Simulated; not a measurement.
# BiNa, r2SCAN: a self-consistent calculation at fixed positions

Program: an electronic-structure code (development build), plane waves with its own PAW datasets. The cell is a known structure type with other elements put in, at an estimated volume. It was generated, and needn't be a real material.

## Input

Lengths are in Å, energies in eV and positions fractional. Keys for the starting density, mixing and convergence are left out.

```yaml
crystal:
  lattice:
    - [0.0, 2.928185, 2.928185]
    - [2.928185, 0.0, 2.928185]
    - [2.928185, 2.928185, 0.0]
  atoms:
    - { symbol: Bi, position: [0.0, 0.0, 0.0] }
    - { symbol: Na, position: [0.5, 0.5, 0.5] }
kpoints:
  mp_grid: { grid: [5, 5, 5], shift: [0.0, 0.0, 0.0] }
magnetization:
  spin_polarized: false
scf:
  occupations: { method: fermi_dirac }
  lower_state_search: "off"
hamiltonian:
  pseudopotentials: { kind: paw }
  xc: r2scan
basis:
  ecutwfc: 500
```

## Result

- Free energy: -13899.1090 eV per cell, -6949.5545 eV per atom (its zero depends on the PAW datasets)
- Energy extrapolated to zero smearing: -13899.0789 eV per cell
- Valence electrons: 24
- k-points at the start of the run: 10
- Spin: not polarised

Electrons near each atom are the smooth valence density's integral over a sphere (radii in Å: Bi 1.40, Na 1.40). The spheres may overlap, only waves up to 11 Å⁻¹ are summed, and the values aren't ionic charges.

| Atom | Electrons |
|---|---|
| Bi 1 | 12.87 |
| Na 2 | 8.52 |

Long-wave Fourier components of the smooth valence density, as the integral over the cell of the density times exp(-iG·r), in electrons:

| h k l | d, Å | Re | Im |
|---|---|---|---|
| 0 1 0 | 3.381 | 1.93 | 0.00 |
| 1 0 0 | 3.381 | 1.93 | 0.00 |
| 0 0 1 | 3.381 | 1.93 | 0.00 |
| 1 1 1 | 3.381 | 1.93 | 0.00 |
| 0 1 1 | 2.928 | 14.2 | 0.00 |
| 1 0 1 | 2.928 | 14.2 | 0.00 |
| 1 1 0 | 2.928 | 14.2 | 0.00 |
| 0 1 -1 | 2.071 | 10.1 | 0.00 |
| 1 0 -1 | 2.071 | 10.1 | 0.00 |
| 1 1 2 | 2.071 | 10.1 | 0.00 |
| 1 2 1 | 2.071 | 10.1 | 0.00 |
| 1 -1 0 | 2.071 | 10.1 | 0.00 |
| 2 1 1 | 2.071 | 10.1 | 0.00 |
| 0 1 2 | 1.766 | -1.45 | 0.00 |

This state isn't known to be the ground state.
